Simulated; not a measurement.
# Si8Na8, PBE: a self-consistent calculation at fixed positions

Program: an electronic-structure code (development build), plane waves with its own PAW datasets. The cell is disordered. It was generated, and needn't be a real material.

## Input

Lengths are in Å, energies in eV and positions fractional. Keys for the starting density, mixing and convergence are left out.

```yaml
crystal:
  lattice:
    - [7.432983, -1.418672, -0.123172]
    - [-0.232171, 7.631856, -0.095356]
    - [-0.498825, 0.421726, 7.392723]
  atoms:
    - { symbol: Si, position: [0.123538, 0.353471, 0.304416] }
    - { symbol: Si, position: [0.712684, 0.243134, 0.082298] }
    - { symbol: Si, position: [0.687981, 0.24794, 0.731352] }
    - { symbol: Si, position: [0.22641, 0.757218, 0.767165] }
    - { symbol: Si, position: [0.140096, 0.884957, 0.447896] }
    - { symbol: Si, position: [0.422349, 0.322473, 0.891584] }
    - { symbol: Si, position: [0.150963, 0.118128, 0.691661] }
    - { symbol: Si, position: [0.538326, 0.962158, 0.905895] }
    - { symbol: Na, position: [0.053165, 0.390794, 0.909228] }
    - { symbol: Na, position: [0.567586, 0.657327, 0.688596] }
    - { symbol: Na, position: [0.825779, 0.06622, 0.4274] }
    - { symbol: Na, position: [0.49216, 0.28961, 0.376507] }
    - { symbol: Na, position: [0.841786, 0.675885, 0.080749] }
    - { symbol: Na, position: [0.9011, 0.531803, 0.507082] }
    - { symbol: Na, position: [0.211235, 0.003312, 0.074178] }
    - { symbol: Na, position: [0.405413, 0.645501, 0.138802] }
kpoints:
  mp_grid: { grid: [3, 3, 3], shift: [0.0, 0.0, 0.0] }
magnetization:
  spin_polarized: false
scf:
  occupations: { method: fermi_dirac }
  lower_state_search: "off"
hamiltonian:
  pseudopotentials: { kind: paw }
  xc: pbe
basis:
  ecutwfc: 420
```

## Result

- Free energy: -16972.1919 eV per cell, -1060.7620 eV per atom (its zero depends on the PAW datasets)
- Energy extrapolated to zero smearing: -16972.0551 eV per cell
- Valence electrons: 104
- k-points at the start of the run: 14
- Spin: not polarised

Electrons near each atom are the smooth valence density's integral over a sphere (radii in Å: Si 1.40, Na 1.40). The spheres may overlap, only waves up to 11 Å⁻¹ are summed, and the values aren't ionic charges.

| Atom | Electrons |
|---|---|
| Si 1 | 2.83 |
| Si 2 | 3.04 |
| Si 3 | 3.12 |
| Si 4 | 2.98 |
| Si 5 | 2.98 |
| Si 6 | 3.05 |
| Si 7 | 2.93 |
| Si 8 | 3.05 |
| Na 9 | 8.37 |
| Na 10 | 8.27 |
| Na 11 | 8.30 |
| Na 12 | 8.29 |
| Na 13 | 8.19 |
| Na 14 | 8.31 |
| Na 15 | 8.33 |
| Na 16 | 8.27 |

Long-wave Fourier components of the smooth valence density, as the integral over the cell of the density times exp(-iG·r), in electrons:

| h k l | d, Å | Re | Im |
|---|---|---|---|
| 0 1 0 | 7.451 | -9.21 | -2.51 |
| 0 0 1 | 7.387 | 4.94 | -3.42 |
| 1 0 0 | 7.361 | 1.05 | 1.35 |
| 1 -1 0 | 5.906 | 0.97 | -4.13 |
| 1 0 -1 | 5.451 | -0.09 | -12.6 |
| 0 1 1 | 5.318 | -2.80 | 2.64 |
| 0 1 -1 | 5.176 | 1.33 | 10.8 |
| 1 0 1 | 5.006 | -2.12 | -13.7 |
| 1 -1 -1 | 4.829 | 5.94 | 4.49 |
| 1 1 0 | 4.753 | 0.19 | -8.82 |
| 1 -1 1 | 4.424 | -6.45 | -1.07 |
| 1 1 -1 | 4.067 | -17.6 | -3.69 |
| 1 1 1 | 3.930 | 2.89 | -16.2 |
| 0 2 0 | 3.726 | 0.03 | -13.2 |

This state isn't known to be the ground state.
